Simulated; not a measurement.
# CoO3Ca2, a composed functional: a self-consistent calculation at fixed positions

Program: an electronic-structure code (development build), plane waves with its own PAW datasets. The cell is strained, with displaced atoms. It was generated, and needn't be a real material.

## Input

Lengths are in Å, energies in eV and positions fractional. Keys for the starting density, mixing and convergence are left out.

```yaml
crystal:
  lattice:
    - [2.309417, 2.26733, -0.025712]
    - [2.382863, -2.345218, -0.008887]
    - [1.567221, 0.014883, -10.49556]
  atoms:
    - { symbol: Co, position: [0.680951, 0.717381, 0.497551], spin: 3.0 }
    - { symbol: O, position: [0.161176, 0.171322, 0.503945] }
    - { symbol: O, position: [0.885995, 0.844198, 0.327607] }
    - { symbol: Ca, position: [0.344366, 0.218688, 0.267997] }
    - { symbol: Ca, position: [0.193356, 0.230117, 0.707832] }
    - { symbol: O, position: [0.695818, 0.646071, 0.660942] }
kpoints:
  mp_grid: { grid: [2, 2, 1], shift: [0, 0, 0] }
magnetization:
  spin_polarized: true
scf:
  occupations: { method: methfessel_paxton, width: 0.0127 }
hamiltonian:
  pseudopotentials: { kind: paw }
  xc: { exchange: pbesol, correlation: pbesol, exx: { coeff: 0.094 } }
basis:
  ecutwfc: 420
```

## Result

The hybrid ran on the mesh above. Its free energy and density were then corrected to a 6×5×2 mesh, by adding the change that a PBEsol run showed between the two meshes.

- Free energy: -10375.9442 eV per cell, -1729.3240 eV per atom (its zero depends on the PAW datasets)
- Valence electrons: 55
- k-points at the start of the run: 4
- Spin: collinear
- Total spin moment of the cell: about 2.7 μB

Electrons near each atom are the smooth valence density's integral over a sphere (radii in Å: Co 1.39, O 0.95, Ca 1.40). The spheres may overlap, only waves up to 11 Å⁻¹ are summed, and the values aren't ionic charges. The spin moments are the program's own, from other spheres that don't overlap.

| Atom | Electrons | Spin moment, μB |
|---|---|---|
| Co 1 | 17.12 | 1.94 |
| O 2 | 5.57 | 0.10 |
| O 3 | 5.74 | 0.02 |
| Ca 4 | 8.84 | 0.00 |
| Ca 5 | 8.81 | 0.00 |
| O 6 | 5.79 | 0.04 |

Long-wave Fourier components of the smooth valence density, as its integral over the cell times exp(-iG·r), in electrons:

| h k l | d, Å | Re | Im |
|---|---|---|---|
| 0 0 1 | 10.483 | -31.9 | -0.59 |
| 0 0 2 | 5.242 | 0.62 | -2.43 |
| 0 0 3 | 3.494 | -1.35 | 2.42 |
| 0 1 0 | 3.324 | 1.36 | 4.28 |
| 0 1 1 | 3.270 | 0.81 | -15.2 |
| 1 0 0 | 3.215 | -2.14 | 4.76 |
| 1 0 1 | 3.176 | 1.62 | -8.52 |
| 0 1 -1 | 3.076 | -0.15 | -4.73 |
| 1 0 -1 | 2.981 | 2.15 | -9.91 |
| 0 1 2 | 2.952 | -4.27 | 18.8 |
| 1 0 2 | 2.890 | -3.46 | 14.8 |
| 0 1 -2 | 2.682 | -0.29 | 9.77 |
| 0 0 4 | 2.621 | 18.7 | 1.96 |
| 1 0 -2 | 2.612 | -1.96 | 9.87 |

This state isn't known to be the ground state.
